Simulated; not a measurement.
# I2Li2O4H8, a composed functional: a self-consistent calculation at fixed positions

Program: an electronic-structure code (development build), plane waves with its own PAW datasets. The cell is strained, with displaced atoms. It was generated, and needn't be a real material.

## Input

Lengths are in Å, energies in eV and positions fractional. Keys for the starting density, mixing and convergence are left out.

```yaml
crystal:
  lattice:
    - [5.537617, -0.044972, 0.191183]
    - [2.660193, 6.112144, 0.086017]
    - [1.331181, 2.991745, 6.265203]
  atoms:
    - { symbol: I, position: [0.245672, 0.133614, 0.220643] }
    - { symbol: I, position: [0.74441, 0.870495, 0.772415] }
    - { symbol: Li, position: [0.295894, 0.406331, 0.478416] }
    - { symbol: Li, position: [0.710758, 0.584409, 0.52698] }
    - { symbol: O, position: [0.983532, 0.701968, 0.311496] }
    - { symbol: O, position: [0.01218, 0.2944, 0.688906] }
    - { symbol: O, position: [0.610984, 0.479675, 0.306023] }
    - { symbol: O, position: [0.395039, 0.520214, 0.689851] }
    - { symbol: H, position: [0.983869, 0.708691, 0.168353] }
    - { symbol: H, position: [0.022306, 0.289699, 0.833171] }
    - { symbol: H, position: [0.077879, 0.813927, 0.283633] }
    - { symbol: H, position: [0.928226, 0.178654, 0.713973] }
    - { symbol: H, position: [0.563519, 0.632753, 0.172942] }
    - { symbol: H, position: [0.423914, 0.378701, 0.835365] }
    - { symbol: H, position: [0.735838, 0.362105, 0.264141] }
    - { symbol: H, position: [0.274747, 0.632482, 0.73499] }
kpoints:
  mp_grid: { grid: [4, 3, 3], shift: [0.5, 0.5, 0.5] }
magnetization:
  spin_polarized: false
scf:
  occupations: { method: fermi_dirac, width: 0.0145 }
  lower_state_search: "off"
hamiltonian:
  pseudopotentials: { kind: paw }
  xc: { exchange: b88, correlation: lyp }
basis:
  ecutwfc: 420
```

## Result

- Free energy: -17883.0162 eV per cell, -1117.6885 eV per atom (its zero depends on the PAW datasets)
- Energy extrapolated to zero smearing: -17883.0162 eV per cell
- Valence electrons: 72
- k-points at the start of the run: 18
- Spin: not polarised

Electrons near each atom are the smooth valence density's integral over a sphere (radii in Å: I 1.40, Li 1.40, O 0.95, H 0.66). The spheres may overlap, only waves up to 11 Å⁻¹ are summed, and the values aren't ionic charges.

| Atom | Electrons |
|---|---|
| I 1 | 15.15 |
| I 2 | 15.15 |
| Li 3 | 3.10 |
| Li 4 | 3.23 |
| O 5 | 5.98 |
| O 6 | 5.97 |
| O 7 | 6.02 |
| O 8 | 6.03 |
| H 9 | 0.98 |
| H 10 | 0.92 |
| H 11 | 0.98 |
| H 12 | 1.02 |
| H 13 | 0.99 |
| H 14 | 0.96 |
| H 15 | 1.11 |
| H 16 | 1.18 |

Long-wave Fourier components of the smooth valence density, as its integral over the cell times exp(-iG·r), in electrons:

| h k l | d, Å | Re | Im |
|---|---|---|---|
| 0 0 1 | 6.218 | -7.40 | 0.13 |
| 0 1 0 | 5.525 | -0.62 | -0.38 |
| 0 1 1 | 5.477 | 1.35 | 0.03 |
| 1 0 0 | 5.095 | 2.31 | 0.26 |
| 1 1 1 | 4.681 | -17.4 | -0.55 |
| 1 1 0 | 4.596 | -13.9 | -0.64 |
| 1 0 1 | 4.013 | -17.2 | -1.47 |
| 1 0 -1 | 3.873 | 16.6 | 0.22 |
| 0 1 -1 | 3.452 | 17.4 | -0.65 |
| 0 1 2 | 3.417 | -16.7 | -0.54 |
| 1 2 1 | 3.250 | 0.15 | -0.26 |
| 1 -1 0 | 3.241 | 23.5 | 0.53 |
| 1 1 2 | 3.233 | 0.12 | 0.60 |
| 1 -1 -1 | 3.193 | 29.8 | 0.29 |

This state isn't known to be the ground state.
